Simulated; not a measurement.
# Mg2Sb2Eu, a composed functional: a self-consistent calculation at fixed positions

Program: an electronic-structure code (development build), plane waves with its own PAW datasets. The cell matches entry 7222675 of the Crystallography Open Database, at 1.040 times its volume per atom.

## Input

Lengths are in Å, energies in eV and positions fractional. Keys for the starting density, mixing and convergence are left out.

```yaml
crystal:
  lattice:
    - [4.75660195, 0.0, 0.0]
    - [-2.37830097, 4.11933886, 0.0]
    - [0.0, 0.0, 7.82534472]
  atoms:
    - { symbol: Mg, position: [0.3333, 0.6667, 0.6308] }
    - { symbol: Mg, position: [0.6667, 0.3333, 0.3692] }
    - { symbol: Sb, position: [0.6667, 0.3333, 0.7471] }
    - { symbol: Sb, position: [0.3333, 0.6667, 0.2529] }
    - { symbol: Eu, position: [0.0, 0.0, 0.0] }
kpoints:
  mp_grid: { grid: [5, 5, 3], shift: [0.0, 0.0, 0.0] }
magnetization:
  spin_polarized: false
scf:
  occupations: { method: fermi_dirac }
  lower_state_search: "off"
hamiltonian:
  pseudopotentials: { kind: paw }
  xc:
    exchange: { pbe: { weight: 1.0, kappa: 0.452, mu: 0.2702 } }
    correlation: pbesol
basis:
  ecutwfc: 420
```

## Result

- Free energy: -25705.6240 eV per cell, -5141.1248 eV per atom (its zero depends on the PAW datasets)
- Energy extrapolated to zero smearing: -25705.1842 eV per cell
- Valence electrons: 67
- k-points at the start of the run: 24
- Spin: not polarised

Electrons near each atom are the smooth valence density's integral over a sphere (radii in Å: Mg 1.40, Sb 1.40, Eu 1.40). The spheres may overlap, only waves up to 11 Å⁻¹ are summed, and the values aren't ionic charges.

| Atom | Electrons |
|---|---|
| Mg 1 | 8.86 |
| Mg 2 | 8.86 |
| Sb 3 | 13.25 |
| Sb 4 | 13.25 |
| Eu 5 | 14.68 |

Long-wave Fourier components of the smooth valence density, as its integral over the cell times exp(-iG·r), in electrons:

| h k l | d, Å | Re | Im |
|---|---|---|---|
| 0 0 1 | 7.825 | 2.13 | 0.00 |
| 0 1 0 | 4.119 | -7.06 | 0.00 |
| 1 0 0 | 4.119 | -7.06 | 0.00 |
| 1 -1 0 | 4.119 | -7.07 | 0.00 |
| 0 0 2 | 3.913 | -11.1 | 0.00 |
| 0 1 1 | 3.645 | 24.8 | 0.00 |
| 0 1 -1 | 3.645 | 8.37 | 0.00 |
| 1 0 1 | 3.645 | 8.37 | 0.00 |
| 1 0 -1 | 3.645 | 24.8 | 0.00 |
| 1 -1 1 | 3.645 | 24.8 | 0.00 |
| 1 -1 -1 | 3.645 | 8.37 | 0.00 |
| 0 1 2 | 2.837 | 29.5 | 0.00 |
| 0 1 -2 | 2.837 | 6.82 | 0.00 |
| 1 0 2 | 2.837 | 6.82 | 0.00 |

This state isn't known to be the ground state.
